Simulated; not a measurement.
# SHBr, a composed functional: a self-consistent calculation at fixed positions

Program: an electronic-structure code (development build), plane waves with its own PAW datasets. The system is an isolated atom, molecule or cluster in a periodic box.

## Input

Lengths are in Å, energies in eV and positions fractional. Keys for the starting density, mixing and convergence are left out.

```yaml
crystal:
  lattice:
    - [9.328684, 0.0, 0.0]
    - [0.0, 8.546592, 0.0]
    - [0.0, 0.0, 9.624666]
  atoms:
    - { symbol: S, position: [0.461107075, 0.560026054, 0.456048858] }
    - { symbol: H, position: [0.403087699, 0.439973946, 0.390691758] }
    - { symbol: Br, position: [0.596912301, 0.445985403, 0.609308242] }
kpoints:
  mp_grid: { grid: [1, 1, 1], shift: [0.0, 0.0, 0.0] }
magnetization:
  spin_polarized: false
scf:
  occupations: { method: fermi_dirac }
  lower_state_search: "off"
hamiltonian:
  pseudopotentials: { kind: paw }
  xc: { exchange: r2scan, correlation: pbe }
basis:
  ecutwfc: 500
```

## Result

- Free energy: -3714.1177 eV per cell, -1238.0392 eV per atom (its zero depends on the PAW datasets)
- Energy extrapolated to zero smearing: -3714.1177 eV per cell
- Valence electrons: 14
- k-points at the start of the run: 1
- Spin: not polarised

Electrons near each atom are the smooth valence density's integral over a sphere (radii in Å: S 1.32, H 0.66, Br 1.40). The spheres may overlap, only waves up to 11 Å⁻¹ are summed, and the values aren't ionic charges.

| Atom | Electrons |
|---|---|
| S 1 | 5.51 |
| H 2 | 0.79 |
| Br 3 | 6.13 |

Long-wave Fourier components of the smooth valence density, as its integral over the cell times exp(-iG·r), in electrons:

| h k l | d, Å | Re | Im |
|---|---|---|---|
| 0 0 1 | 9.625 | -11.0 | 2.03 |
| 1 0 0 | 9.329 | -11.3 | 1.84 |
| 0 1 0 | 8.547 | -11.8 | -0.36 |
| 1 0 1 | 6.699 | 6.34 | -2.32 |
| 1 0 -1 | 6.699 | 11.6 | 0.23 |
| 0 1 1 | 6.391 | 10.8 | -1.75 |
| 0 1 -1 | 6.391 | 7.76 | 1.63 |
| 1 1 0 | 6.302 | 10.9 | -1.51 |
| 1 -1 0 | 6.302 | 8.18 | -1.56 |
| 1 1 1 | 5.272 | -7.59 | 2.80 |
| 1 1 -1 | 5.272 | -9.61 | -0.52 |
| 1 -1 1 | 5.272 | -3.00 | 1.06 |
| 1 -1 -1 | 5.272 | -9.94 | 0.13 |
| 0 0 2 | 4.812 | 4.84 | -1.84 |

This state isn't known to be the ground state.
